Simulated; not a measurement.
# Si2Er, PBE: a self-consistent calculation at fixed positions

Program: an electronic-structure code (development build), plane waves with its own PAW datasets. The cell is a known structure type with other elements put in, then strained and with its atoms displaced. It was generated, and needn't be a real material.

## Input

Lengths are in Å, energies in eV and positions fractional. Keys for the starting density, mixing and convergence are left out.

```yaml
crystal:
  lattice:
    - [3.789237, -0.006454, -0.024592]
    - [-1.900207, 3.293447, 0.021915]
    - [-0.028093, 0.012689, 4.37766]
  atoms:
    - { symbol: Si, position: [0.343283, 0.663324, 0.498959] }
    - { symbol: Si, position: [0.672439, 0.341329, 0.487412] }
    - { symbol: Er, position: [0.003274, 2.6e-05, 0.00466] }
kpoints:
  mp_grid: { grid: [6, 6, 4], shift: [0.0, 0.5, 0.5] }
magnetization:
  spin_polarized: false
scf:
  occupations: { method: fermi_dirac }
  lower_state_search: "off"
hamiltonian:
  pseudopotentials: { kind: paw }
  xc: pbe
basis:
  ecutwfc: 420
```

## Result

- Free energy: -13358.9722 eV per cell, -4452.9907 eV per atom (its zero depends on the PAW datasets)
- Energy extrapolated to zero smearing: -13358.7321 eV per cell
- Valence electrons: 30
- k-points at the start of the run: 72
- Spin: not polarised

Electrons near each atom are the smooth valence density's integral over a sphere (radii in Å: Si 1.40, Er 1.40). The spheres may overlap, only waves up to 11 Å⁻¹ are summed, and the values aren't ionic charges.

| Atom | Electrons |
|---|---|
| Si 1 | 3.94 |
| Si 2 | 3.94 |
| Er 3 | 20.08 |

Long-wave Fourier components of the smooth valence density, as its integral over the cell times exp(-iG·r), in electrons:

| h k l | d, Å | Re | Im |
|---|---|---|---|
| 0 0 1 | 4.377 | 13.2 | -0.72 |
| 0 1 0 | 3.290 | 13.9 | 0.02 |
| 1 -1 0 | 3.288 | 14.1 | -0.27 |
| 1 0 0 | 3.279 | 13.9 | -0.24 |
| 1 -1 -1 | 2.647 | 14.0 | 0.07 |
| 0 1 1 | 2.637 | 14.0 | -0.37 |
| 1 0 -1 | 2.635 | 14.0 | 0.06 |
| 0 1 -1 | 2.623 | 14.0 | 0.34 |
| 1 0 1 | 2.614 | 13.9 | -0.67 |
| 1 -1 1 | 2.611 | 13.7 | -0.65 |
| 0 0 2 | 2.189 | 11.7 | -0.62 |
| 1 -2 0 | 1.901 | 9.52 | -0.19 |
| 1 1 0 | 1.896 | 9.48 | -0.19 |
| 2 -1 0 | 1.895 | 9.46 | -0.38 |

This state isn't known to be the ground state.
